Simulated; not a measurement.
# Fe, PBEsol: a self-consistent calculation at fixed positions

Program: an electronic-structure code (development build), plane waves with its own PAW datasets. The system is an isolated atom, molecule or cluster in a periodic box.

## Input

Lengths are in Å, energies in eV and positions fractional. Keys for the starting density, mixing and convergence are left out.

```yaml
crystal:
  lattice:
    - [11.610264, 0.0, 0.0]
    - [0.0, 8.680698, 0.0]
    - [0.0, 0.0, 8.459803]
  atoms:
    - { symbol: Fe, position: [0.015235, 0.963779, 0.780486] }
kpoints:
  mp_grid: { grid: [1, 1, 1], shift: [0.0, 0.0, 0.0] }
magnetization:
  spin_polarized: false
scf:
  occupations: { method: fermi_dirac }
  lower_state_search: "off"
hamiltonian:
  pseudopotentials: { kind: paw }
  xc: pbesol
basis:
  ecutwfc: 420
```

## Result

- Free energy: -4440.6923 eV per cell, -4440.6923 eV per atom (its zero depends on the PAW datasets)
- Energy extrapolated to zero smearing: -4440.3114 eV per cell
- Valence electrons: 16
- k-points at the start of the run: 1
- Spin: not polarised

Electrons near each atom are the smooth valence density's integral over a sphere (radii in Å: Fe 1.40). The spheres may overlap, only waves up to 11 Å⁻¹ are summed, and the values aren't ionic charges.

| Atom | Electrons |
|---|---|
| Fe 1 | 14.79 |

Long-wave Fourier components of the smooth valence density, as its integral over the cell times exp(-iG·r), in electrons:

| h k l | d, Å | Re | Im |
|---|---|---|---|
| 1 0 0 | 11.610 | 15.5 | -1.48 |
| 0 1 0 | 8.681 | 14.8 | 3.42 |
| 0 0 1 | 8.460 | 2.88 | 14.9 |
| 1 1 0 | 6.952 | 14.6 | 1.94 |
| 1 -1 0 | 6.952 | 14.0 | -4.70 |
| 1 0 1 | 6.837 | 4.18 | 14.1 |
| 1 0 -1 | 6.837 | 1.41 | -14.7 |
| 0 1 1 | 6.059 | -0.52 | 14.4 |
| 0 1 -1 | 6.059 | 5.88 | -13.2 |
| 2 0 0 | 5.805 | 14.1 | -2.73 |
| 1 1 1 | 5.371 | 0.84 | 14.1 |
| 1 1 -1 | 5.371 | 4.48 | -13.4 |
| 1 -1 1 | 5.371 | 6.94 | 12.3 |
| 1 -1 -1 | 5.371 | -1.85 | -14.0 |

This state isn't known to be the ground state.
